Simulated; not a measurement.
# Ru4Lu4Ge4, a composed functional +U: a self-consistent calculation at fixed positions

Program: an electronic-structure code (development build), plane waves with its own PAW datasets. The cell is a crystal's, with a point defect. It was generated, and needn't be a real material.

## Input

Lengths are in Å, energies in eV and positions fractional. Keys for the starting density, mixing and convergence are left out.

```yaml
crystal:
  lattice:
    - [6.933072, 0.071177, 0.006735]
    - [0.044119, 4.343301, 0.058421]
    - [0.007161, 0.100204, 7.48242]
  atoms:
    - { symbol: Ru, position: [0.160338, 0.250082, 0.560746] }
    - { symbol: Ru, position: [0.349256, 0.763627, 0.052753] }
    - { symbol: Ru, position: [0.661631, 0.262931, 0.943219] }
    - { symbol: Ru, position: [0.839891, 0.733276, 0.437907] }
    - { symbol: Lu, position: [0.792576, 0.229303, 0.611553] }
    - { symbol: Ge, position: [0.716118, 0.743076, 0.105489] }
    - { symbol: Ge, position: [0.297743, 0.25754, 0.896511] }
    - { symbol: Ge, position: [0.187133, 0.738763, 0.391415] }
    - { symbol: Ge, position: [0.492401, 0.238891, 0.30729] }
    - { symbol: Lu, position: [0.00229, 0.75117, 0.814861] }
    - { symbol: Lu, position: [0.000847, 0.241363, 0.196471] }
    - { symbol: Lu, position: [0.507431, 0.761968, 0.696664] }
kpoints:
  mp_grid: { grid: [3, 4, 3], shift: [0.0, 0.5, 0.0] }
magnetization:
  spin_polarized: false
scf:
  occupations: { method: gaussian, width: 0.0179 }
  lower_state_search: "off"
hamiltonian:
  pseudopotentials: { kind: paw }
  xc:
    exchange: { pbe: { weight: 1.0, kappa: 0.974, mu: 0.1709 } }
    correlation: pbesol
  hubbard:
    projectors: all-electron-ortho-atomic
    sites: [{ species: Ru, l: d, u_eff: 1.33 }]
basis:
  ecutwfc: 420
```

## Result

- Free energy: -99255.0061 eV per cell, -8271.2505 eV per atom (its zero depends on the PAW datasets)
- Energy extrapolated to zero smearing: -99255.0058 eV per cell
- Valence electrons: 220
- k-points at the start of the run: 18
- Spin: not polarised

Electrons near each atom are the smooth valence density's integral over a sphere (radii in Å: Ru 1.40, Lu 1.40, Ge 1.40). The spheres may overlap, only waves up to 11 Å⁻¹ are summed, and the values aren't ionic charges.

| Atom | Electrons |
|---|---|
| Ru 1 | 15.31 |
| Ru 2 | 15.22 |
| Ru 3 | 15.33 |
| Ru 4 | 15.41 |
| Lu 5 | 23.54 |
| Ge 6 | 13.20 |
| Ge 7 | 13.26 |
| Ge 8 | 13.19 |
| Ge 9 | 12.65 |
| Lu 10 | 22.94 |
| Lu 11 | 22.90 |
| Lu 12 | 22.95 |

Eigenvalues of the Hubbard occupation matrices (for one spin):

- Ru 1 4d: 0.71 0.74 0.76 0.78 0.80
- Ru 2 4d: 0.67 0.73 0.77 0.78 0.82
- Ru 3 4d: 0.68 0.76 0.77 0.77 0.80
- Ru 4 4d: 0.68 0.71 0.74 0.83 0.84

Long-wave Fourier components of the smooth valence density, as its integral over the cell times exp(-iG·r), in electrons:

| h k l | d, Å | Re | Im |
|---|---|---|---|
| 0 0 1 | 7.480 | -2.16 | 16.1 |
| 1 0 0 | 6.932 | 14.1 | 11.1 |
| 1 0 1 | 5.088 | -19.7 | -16.3 |
| 1 0 -1 | 5.081 | -6.69 | 2.35 |
| 0 1 0 | 4.341 | 3.12 | -0.01 |
| 0 1 1 | 3.799 | -16.5 | 6.88 |
| 0 0 2 | 3.740 | -6.15 | -10.6 |
| 1 1 0 | 3.714 | 4.78 | -8.50 |
| 0 1 -1 | 3.712 | 13.9 | 3.46 |
| 1 -1 0 | 3.646 | -6.96 | 9.50 |
| 2 0 0 | 3.466 | 6.53 | 2.88 |
| 1 1 1 | 3.358 | -7.58 | 7.25 |
| 1 -1 -1 | 3.306 | 1.70 | -0.88 |
| 1 1 -1 | 3.295 | 5.30 | -4.11 |

This state isn't known to be the ground state.
